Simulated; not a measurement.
# Os4B8, BLYP: a self-consistent calculation at fixed positions

Program: an electronic-structure code (development build), plane waves with its own PAW datasets. The cell is strained, with displaced atoms. It was generated, and needn't be a real material.

## Input

Lengths are in Å, energies in eV and positions fractional. Keys for the starting density, mixing and convergence are left out.

```yaml
crystal:
  lattice:
    - [4.669281, -0.025053, -0.040831]
    - [-0.030722, 5.627684, 0.046957]
    - [-0.035705, 0.033485, 4.089343]
  atoms:
    - { symbol: Os, position: [0.262024, 0.120509, 0.16628] }
    - { symbol: Os, position: [0.24733, 0.629697, 0.162105] }
    - { symbol: Os, position: [0.746799, 0.372695, 0.848887] }
    - { symbol: Os, position: [0.746718, 0.870308, 0.82829] }
    - { symbol: B, position: [0.049724, 0.122159, 0.630301] }
    - { symbol: B, position: [0.051464, 0.635183, 0.628081] }
    - { symbol: B, position: [0.436462, 0.123461, 0.627137] }
    - { symbol: B, position: [0.452879, 0.631024, 0.642939] }
    - { symbol: B, position: [0.557558, 0.385483, 0.362298] }
    - { symbol: B, position: [0.560102, 0.881943, 0.356599] }
    - { symbol: B, position: [0.942948, 0.372353, 0.369839] }
    - { symbol: B, position: [0.943358, 0.882769, 0.361068] }
kpoints:
  mp_grid: { grid: [4, 3, 5], shift: [0.5, 0.5, 0.0] }
magnetization:
  spin_polarized: false
scf:
  occupations: { method: fermi_dirac, width: 0.086 }
  lower_state_search: "off"
hamiltonian:
  pseudopotentials: { kind: paw }
  xc: blyp
basis:
  ecutwfc: 420
```

## Result

- Free energy: -46888.5751 eV per cell, -3907.3813 eV per atom (its zero depends on the PAW datasets)
- Energy extrapolated to zero smearing: -46888.5418 eV per cell
- Valence electrons: 88
- k-points at the start of the run: 30
- Spin: not polarised

Electrons near each atom are the smooth valence density's integral over a sphere (radii in Å: Os 1.40, B 1.15). The spheres may overlap, only waves up to 11 Å⁻¹ are summed, and the values aren't ionic charges.

| Atom | Electrons |
|---|---|
| Os 1 | 15.58 |
| Os 2 | 15.49 |
| Os 3 | 15.45 |
| Os 4 | 15.62 |
| B 5 | 3.53 |
| B 6 | 3.47 |
| B 7 | 3.54 |
| B 8 | 3.53 |
| B 9 | 3.50 |
| B 10 | 3.62 |
| B 11 | 3.45 |
| B 12 | 3.58 |

Long-wave Fourier components of the smooth valence density, as the integral over the cell of the density times exp(-iG·r), in electrons:

| h k l | d, Å | Re | Im |
|---|---|---|---|
| 0 1 0 | 5.627 | 0.70 | 0.83 |
| 1 0 0 | 4.668 | -1.19 | 0.28 |
| 0 0 1 | 4.088 | 13.6 | -0.43 |
| 1 -1 0 | 3.612 | -0.80 | -1.24 |
| 1 1 0 | 3.574 | -0.23 | -0.09 |
| 0 1 1 | 3.334 | -1.39 | -0.42 |
| 0 1 -1 | 3.282 | -0.46 | -0.15 |
| 1 0 -1 | 3.103 | 28.4 | 0.05 |
| 1 0 1 | 3.050 | -29.3 | 0.39 |
| 0 2 0 | 2.813 | -0.59 | 0.02 |
| 1 -1 -1 | 2.740 | -0.15 | -2.11 |
| 1 1 -1 | 2.695 | 0.73 | -0.15 |
| 1 1 1 | 2.687 | 0.62 | -0.54 |
| 1 -1 1 | 2.675 | -2.26 | 0.36 |

This state isn't known to be the ground state.
